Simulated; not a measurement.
# Rb2, r2SCAN: a self-consistent calculation at fixed positions

Program: an electronic-structure code (development build), plane waves with its own PAW datasets. The system is an isolated atom, molecule or cluster in a periodic box.

## Input

Lengths are in Å, energies in eV and positions fractional. Keys for the starting density, mixing and convergence are left out.

```yaml
crystal:
  lattice:
    - [12.848022, 0.0, 0.0]
    - [0.0, 14.17303, 0.0]
    - [0.0, 0.0, 11.851076]
  atoms:
    - { symbol: Rb, position: [0.594866, 0.651063, 0.056586] }
    - { symbol: Rb, position: [0.346777, 0.936029, 0.076044] }
kpoints:
  mp_grid: { grid: [1, 1, 1], shift: [0.0, 0.0, 0.0] }
magnetization:
  spin_polarized: false
scf:
  occupations: { method: fermi_dirac, width: 0.0399 }
  lower_state_search: "off"
hamiltonian:
  pseudopotentials: { kind: paw }
  xc: r2scan
basis:
  ecutwfc: 500
```

## Result

- Free energy: -6554.7831 eV per cell, -3277.3915 eV per atom (its zero depends on the PAW datasets)
- Energy extrapolated to zero smearing: -6554.7830 eV per cell
- Valence electrons: 18
- k-points at the start of the run: 1
- Spin: not polarised

Electrons near each atom are the smooth valence density's integral over a sphere (radii in Å: Rb 1.40). The spheres may overlap, only waves up to 11 Å⁻¹ are summed, and the values aren't ionic charges.

| Atom | Electrons |
|---|---|
| Rb 1 | 7.43 |
| Rb 2 | 7.43 |

Long-wave Fourier components of the smooth valence density, as its integral over the cell times exp(-iG·r), in electrons:

| h k l | d, Å | Re | Im |
|---|---|---|---|
| 0 1 0 | 14.173 | 2.93 | 10.4 |
| 1 0 0 | 12.848 | -11.9 | -2.21 |
| 0 0 1 | 11.851 | 15.2 | -6.72 |
| 1 1 0 | 9.519 | -1.43 | -15.8 |
| 1 -1 0 | 9.519 | 0.54 | -1.09 |
| 0 1 1 | 9.091 | 5.92 | 7.16 |
| 0 1 -1 | 9.091 | -1.53 | 10.7 |
| 1 0 1 | 8.711 | -11.6 | 2.75 |
| 1 0 -1 | 8.711 | -8.73 | -5.97 |
| 1 1 1 | 7.421 | -7.18 | -12.9 |
| 1 1 -1 | 7.421 | 4.81 | -14.2 |
| 1 -1 1 | 7.421 | 0.01 | -0.37 |
| 1 -1 -1 | 7.421 | 1.66 | -1.39 |
| 0 2 0 | 7.087 | 2.49 | -1.52 |

This state isn't known to be the ground state.
